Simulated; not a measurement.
# TmGa3Si, a composed functional: a self-consistent calculation at fixed positions

Program: an electronic-structure code (development build), plane waves with its own PAW datasets. The cell is a crystal's, with a point defect. It was generated, and needn't be a real material.

## Input

Lengths are in Å, energies in eV and positions fractional. Keys for the starting density, mixing and convergence are left out.

```yaml
crystal:
  lattice:
    - [4.277561, -0.023871, -0.116004]
    - [-0.023871, 4.356363, -0.038237]
    - [-0.116004, -0.038237, 4.449421]
  atoms:
    - { symbol: Tm, position: [0.991367, 0.993222, 0.000542] }
    - { symbol: Ga, position: [0.005252, 0.491315, 0.52554] }
    - { symbol: Ga, position: [0.494781, 0.988375, 0.494712] }
    - { symbol: Ga, position: [0.491151, 0.517406, 0.003695] }
    - { symbol: Si, position: [0.566045, 0.401508, 0.528285] }
kpoints:
  mp_grid: { grid: [4, 4, 4], shift: [0.0, 0.0, 0.5] }
magnetization:
  spin_polarized: false
scf:
  occupations: { method: gaussian, width: 0.0763 }
  lower_state_search: "off"
hamiltonian:
  pseudopotentials: { kind: paw }
  xc: { exchange: rpw86, correlation: pbe }
basis:
  ecutwfc: 420
```

## Result

- Free energy: -25061.8305 eV per cell, -5012.3661 eV per atom (its zero depends on the PAW datasets)
- Energy extrapolated to zero smearing: -25061.8158 eV per cell
- Valence electrons: 66
- k-points at the start of the run: 32
- Spin: not polarised

Electrons near each atom are the smooth valence density's integral over a sphere (radii in Å: Tm 1.40, Ga 1.40, Si 1.40). The spheres may overlap, only waves up to 11 Å⁻¹ are summed, and the values aren't ionic charges.

| Atom | Electrons |
|---|---|
| Tm 1 | 21.02 |
| Ga 2 | 12.66 |
| Ga 3 | 12.72 |
| Ga 4 | 12.43 |
| Si 5 | 5.06 |

Long-wave Fourier components of the smooth valence density, as its integral over the cell times exp(-iG·r), in electrons:

| h k l | d, Å | Re | Im |
|---|---|---|---|
| 0 0 1 | 4.444 | 5.98 | 1.47 |
| 0 1 0 | 4.356 | 6.20 | 0.85 |
| 1 0 0 | 4.273 | 5.89 | 0.62 |
| 1 0 -1 | 3.166 | 8.26 | -1.35 |
| 0 1 -1 | 3.139 | 7.53 | 4.16 |
| 0 1 1 | 3.083 | 7.96 | 0.48 |
| 1 -1 0 | 3.068 | 7.20 | 1.75 |
| 1 1 0 | 3.033 | 7.83 | 0.14 |
| 1 0 1 | 3.001 | 7.70 | 2.18 |
| 1 1 -1 | 2.566 | 38.3 | 2.98 |
| 1 -1 -1 | 2.556 | 38.4 | 2.36 |
| 1 -1 1 | 2.495 | 37.9 | -0.13 |
| 1 1 1 | 2.448 | 37.0 | 0.65 |
| 0 0 2 | 2.222 | 35.2 | -2.42 |

This state isn't known to be the ground state.
